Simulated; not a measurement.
# Ta2Se6Pt2, PBE: a self-consistent calculation at fixed positions

Program: an electronic-structure code (development build), plane waves with its own PAW datasets. The cell is a known structure type with other elements put in, at an estimated volume. It was generated, and needn't be a real material.

## Input

Lengths are in Å, energies in eV and positions fractional. Keys for the starting density, mixing and convergence are left out.

```yaml
crystal:
  lattice:
    - [7.048985, 0.0, 0.0]
    - [0.0, 3.449787, 0.0]
    - [-3.112812, 0.0, 8.958921]
  atoms:
    - { symbol: Ta, position: [0.3339, 0.3443, 0.30055] }
    - { symbol: Ta, position: [0.6661, 0.8443, 0.69945] }
    - { symbol: Se, position: [0.9392, 0.362, 0.1864] }
    - { symbol: Se, position: [0.0608, 0.862, 0.8136] }
    - { symbol: Se, position: [0.4835, 0.863, 0.1588] }
    - { symbol: Se, position: [0.5165, 0.363, 0.8412] }
    - { symbol: Se, position: [0.7177, 0.367, 0.497] }
    - { symbol: Se, position: [0.2823, 0.867, 0.503] }
    - { symbol: Pt, position: [0.1151, 0.863, 0.0891] }
    - { symbol: Pt, position: [0.8849, 0.363, 0.9109] }
kpoints:
  mp_grid: { grid: [3, 5, 2], shift: [0.5, 0.5, 0.5] }
magnetization:
  spin_polarized: false
scf:
  occupations: { method: fermi_dirac, width: 0.0371 }
  lower_state_search: "off"
hamiltonian:
  pseudopotentials: { kind: paw }
  xc: pbe
basis:
  ecutwfc: 420
```

## Result

- Free energy: -77729.2995 eV per cell, -7772.9299 eV per atom (its zero depends on the PAW datasets)
- Energy extrapolated to zero smearing: -77729.2813 eV per cell
- Valence electrons: 158
- k-points at the start of the run: 9
- Spin: not polarised

Electrons near each atom are the smooth valence density's integral over a sphere (radii in Å: Ta 1.40, Se 1.40, Pt 1.40). The spheres may overlap, only waves up to 11 Å⁻¹ are summed, and the values aren't ionic charges.

| Atom | Electrons |
|---|---|
| Ta 1 | 11.23 |
| Ta 2 | 11.23 |
| Se 3 | 15.21 |
| Se 4 | 15.21 |
| Se 5 | 15.13 |
| Se 6 | 15.13 |
| Se 7 | 15.04 |
| Se 8 | 15.04 |
| Pt 9 | 17.47 |
| Pt 10 | 17.47 |

Long-wave Fourier components of the smooth valence density, as its integral over the cell times exp(-iG·r), in electrons:

| h k l | d, Å | Re | Im |
|---|---|---|---|
| 0 0 1 | 8.959 | 19.0 | 0.00 |
| 1 0 0 | 6.659 | 5.08 | 0.00 |
| 1 0 -1 | 6.454 | 45.5 | 0.00 |
| 1 0 1 | 4.662 | 3.40 | 0.00 |
| 0 0 2 | 4.479 | -5.27 | 0.00 |
| 1 0 -2 | 4.455 | 9.03 | 0.00 |
| 2 0 -1 | 3.521 | 27.5 | 0.00 |
| 2 0 0 | 3.329 | 13.7 | 0.00 |
| 1 0 2 | 3.255 | -0.11 | 0.00 |
| 2 0 -2 | 3.227 | -22.6 | 0.00 |
| 0 1 1 | 3.219 | -3.64 | 0.86 |
| 0 1 -1 | 3.219 | 3.64 | -0.86 |
| 1 0 -3 | 3.136 | 9.82 | 0.00 |
| 1 1 0 | 3.063 | 25.5 | -24.4 |

This state isn't known to be the ground state.
